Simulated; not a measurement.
# K2PdCl4, r2SCAN: a self-consistent calculation at fixed positions

Program: an electronic-structure code (development build), plane waves with its own PAW datasets. The cell is strained, with displaced atoms. It was generated, and needn't be a real material.

## Input

Lengths are in Å, energies in eV and positions fractional. Keys for the starting density, mixing and convergence are left out.

```yaml
crystal:
  lattice:
    - [6.989893, -0.020083, -0.014712]
    - [-0.020083, 6.993911, 0.013108]
    - [-0.008568, 0.007634, 4.036417]
  atoms:
    - { symbol: K, position: [0.002804, 0.500201, 0.506569] }
    - { symbol: K, position: [0.49885, 0.000577, 0.482247] }
    - { symbol: Pd, position: [0.992006, 0.993384, 0.991089] }
    - { symbol: Cl, position: [0.226765, 0.235918, 0.013218] }
    - { symbol: Cl, position: [0.775019, 0.226981, 0.00119] }
    - { symbol: Cl, position: [0.773468, 0.770173, 0.007471] }
    - { symbol: Cl, position: [0.240145, 0.767587, 0.016686] }
kpoints:
  mp_grid: { grid: [3, 3, 5], shift: [0.5, 0.0, 0.5] }
magnetization:
  spin_polarized: false
scf:
  occupations: { method: fermi_dirac }
  lower_state_search: "off"
hamiltonian:
  pseudopotentials: { kind: paw }
  xc: r2scan
basis:
  ecutwfc: 500
```

## Result

- Free energy: -14415.9283 eV per cell, -2059.4183 eV per atom (its zero depends on the PAW datasets)
- Energy extrapolated to zero smearing: -14415.9283 eV per cell
- Valence electrons: 64
- k-points at the start of the run: 23
- Spin: not polarised

Electrons near each atom are the smooth valence density's integral over a sphere (radii in Å: K 1.40, Pd 1.40, Cl 1.28). The spheres may overlap, only waves up to 11 Å⁻¹ are summed, and the values aren't ionic charges.

| Atom | Electrons |
|---|---|
| K 1 | 7.83 |
| K 2 | 7.83 |
| Pd 3 | 17.52 |
| Cl 4 | 6.26 |
| Cl 5 | 6.31 |
| Cl 6 | 6.35 |
| Cl 7 | 6.26 |

Long-wave Fourier components of the smooth valence density, as the integral over the cell of the density times exp(-iG·r), in electrons:

| h k l | d, Å | Re | Im |
|---|---|---|---|
| 0 1 0 | 6.994 | 19.3 | 0.66 |
| 1 0 0 | 6.990 | 19.6 | 0.52 |
| 1 -1 0 | 4.958 | 1.49 | 1.07 |
| 1 1 0 | 4.930 | 1.46 | 1.37 |
| 0 0 1 | 4.036 | 20.6 | -0.83 |
| 1 0 -1 | 3.502 | 15.5 | -0.71 |
| 0 1 1 | 3.502 | 15.0 | 0.25 |
| 0 2 0 | 3.497 | 7.68 | 1.06 |
| 2 0 0 | 3.495 | 7.79 | 1.99 |
| 0 1 -1 | 3.490 | 14.5 | 0.81 |
| 1 0 1 | 3.489 | 14.3 | 2.21 |
| 1 -1 -1 | 3.139 | 22.6 | -0.29 |
| 1 -2 0 | 3.135 | 9.85 | -0.31 |
| 2 -1 0 | 3.134 | 10.8 | 1.30 |

This state isn't known to be the ground state.
